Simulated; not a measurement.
# Ca10Hg6, r2SCAN: a self-consistent calculation at fixed positions

Program: an electronic-structure code (development build), plane waves with its own PAW datasets. The cell is a slab in vacuum. It was generated, and needn't be a real material.

## Input

Lengths are in Å, energies in eV and positions fractional. Keys for the starting density, mixing and convergence are left out.

```yaml
crystal:
  lattice:
    - [8.215326, 0.0, 0.0]
    - [4.178172, -8.487517, 0.0]
    - [0.0, 0.0, 15.586753]
  atoms:
    - { symbol: Ca, position: [0.774735, 0.76587, 0.047242] }
    - { symbol: Ca, position: [0.263611, 0.825257, 0.124476] }
    - { symbol: Ca, position: [0.309524, 0.083347, 0.346573] }
    - { symbol: Ca, position: [0.864145, 0.989396, 0.275285] }
    - { symbol: Ca, position: [0.61719, 0.44478, 0.138346] }
    - { symbol: Ca, position: [0.077636, 0.527019, 0.214512] }
    - { symbol: Ca, position: [0.812653, 0.771108, 0.446945] }
    - { symbol: Ca, position: [0.325668, 0.698592, 0.361945] }
    - { symbol: Ca, position: [0.823859, 0.391522, 0.347444] }
    - { symbol: Ca, position: [0.430958, 0.133744, 0.134162] }
    - { symbol: Hg, position: [0.245104, 0.500041, 0.015664] }
    - { symbol: Hg, position: [0.619266, 0.771381, 0.246043] }
    - { symbol: Hg, position: [0.850891, 0.050621, 0.067529] }
    - { symbol: Hg, position: [0.15616, 0.456885, 0.411139] }
    - { symbol: Hg, position: [0.031891, 0.202481, 0.185696] }
    - { symbol: Hg, position: [0.496625, 0.31037, 0.301593] }
kpoints:
  mp_grid: { grid: [3, 2, 1], shift: [0.0, 0.5, 0.0] }
magnetization:
  spin_polarized: false
scf:
  occupations: { method: fermi_dirac }
  lower_state_search: "off"
hamiltonian:
  pseudopotentials: { kind: paw }
  xc: r2scan
basis:
  ecutwfc: 500
```

## Result

- Free energy: -101184.7651 eV per cell, -6324.0478 eV per atom (its zero depends on the PAW datasets)
- Energy extrapolated to zero smearing: -101184.5276 eV per cell
- Valence electrons: 220
- k-points at the start of the run: 3
- Spin: not polarised

Electrons near each atom are the smooth valence density's integral over a sphere (radii in Å: Ca 1.40, Hg 1.40). The spheres may overlap, only waves up to 11 Å⁻¹ are summed, and the values aren't ionic charges.

| Atom | Electrons |
|---|---|
| Ca 1 | 8.30 |
| Ca 2 | 8.32 |
| Ca 3 | 8.32 |
| Ca 4 | 8.33 |
| Ca 5 | 8.32 |
| Ca 6 | 8.34 |
| Ca 7 | 8.28 |
| Ca 8 | 8.30 |
| Ca 9 | 8.36 |
| Ca 10 | 8.34 |
| Hg 11 | 18.52 |
| Hg 12 | 18.60 |
| Hg 13 | 18.59 |
| Hg 14 | 18.61 |
| Hg 15 | 18.65 |
| Hg 16 | 18.64 |

Long-wave Fourier components of the smooth valence density, as its integral over the cell times exp(-iG·r), in electrons:

| h k l | d, Å | Re | Im |
|---|---|---|---|
| 0 0 1 | 15.587 | 25.7 | -147 |
| 0 1 0 | 8.488 | -16.2 | -11.3 |
| 0 0 2 | 7.793 | -20.1 | -5.52 |
| 0 1 1 | 7.454 | 1.36 | 0.59 |
| 0 1 -1 | 7.454 | 31.3 | -4.86 |
| 1 1 0 | 7.419 | -11.8 | 27.4 |
| 1 0 0 | 7.371 | 7.65 | -5.95 |
| 1 1 1 | 6.699 | 20.8 | 14.8 |
| 1 1 -1 | 6.699 | 23.0 | 2.13 |
| 1 0 1 | 6.663 | 7.73 | 9.58 |
| 1 0 -1 | 6.663 | 3.37 | 2.69 |
| 0 1 2 | 5.740 | -14.3 | -13.5 |
| 0 1 -2 | 5.740 | -10.7 | 44.6 |
| 1 1 2 | 5.373 | -14.3 | 19.4 |

This state isn't known to be the ground state.
